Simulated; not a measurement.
# Bi2InLu, r2SCAN: a self-consistent calculation at fixed positions

Program: an electronic-structure code (development build), plane waves with its own PAW datasets. The cell is disordered. It was generated, and needn't be a real material.

## Input

Lengths are in Å, energies in eV and positions fractional. Keys for the starting density, mixing and convergence are left out.

```yaml
crystal:
  lattice:
    - [5.785691, 0.337246, 0.095261]
    - [-0.191295, 5.087495, 0.118189]
    - [-0.867022, 0.353799, 3.939792]
  atoms:
    - { symbol: Bi, position: [0.840706, 0.144325, 0.495549] }
    - { symbol: Bi, position: [0.367747, 0.121688, 0.886782] }
    - { symbol: In, position: [0.660192, 0.625693, 0.023524] }
    - { symbol: Lu, position: [0.203069, 0.645396, 0.367797] }
kpoints:
  mp_grid: { grid: [3, 4, 5], shift: [0.0, 0.5, 0.5] }
magnetization:
  spin_polarized: false
scf:
  occupations: { method: fermi_dirac, width: 0.0877 }
  lower_state_search: "off"
hamiltonian:
  pseudopotentials: { kind: paw }
  xc: r2scan
basis:
  ecutwfc: 500
```

## Result

- Free energy: -45177.6992 eV per cell, -11294.4248 eV per atom (its zero depends on the PAW datasets)
- Energy extrapolated to zero smearing: -45177.6654 eV per cell
- Valence electrons: 68
- k-points at the start of the run: 30
- Spin: not polarised

Electrons near each atom are the smooth valence density's integral over a sphere (radii in Å: Bi 1.40, In 1.40, Lu 1.40). The spheres may overlap, only waves up to 11 Å⁻¹ are summed, and the values aren't ionic charges.

| Atom | Electrons |
|---|---|
| Bi 1 | 12.84 |
| Bi 2 | 12.95 |
| In 3 | 11.50 |
| Lu 4 | 22.73 |

Long-wave Fourier components of the smooth valence density, as its integral over the cell times exp(-iG·r), in electrons:

| h k l | d, Å | Re | Im |
|---|---|---|---|
| 1 0 0 | 5.682 | -1.09 | -10.5 |
| 0 1 0 | 5.052 | -4.71 | 6.99 |
| 0 0 1 | 3.943 | -6.48 | -9.47 |
| 1 1 0 | 3.862 | 9.13 | 7.13 |
| 1 -1 0 | 3.694 | -12.0 | 4.24 |
| 1 0 -1 | 3.586 | -10.7 | 13.9 |
| 0 1 1 | 3.314 | 16.3 | 11.4 |
| 1 -1 -1 | 3.049 | 11.4 | -30.4 |
| 1 0 1 | 2.977 | -22.7 | -0.41 |
| 0 1 -1 | 2.936 | -12.7 | -13.6 |
| 2 0 0 | 2.841 | -20.6 | -1.41 |
| 1 1 -1 | 2.814 | -30.0 | -5.24 |
| 1 1 1 | 2.708 | -11.1 | -27.9 |
| 2 0 -1 | 2.555 | 19.5 | -10.5 |

This state isn't known to be the ground state.
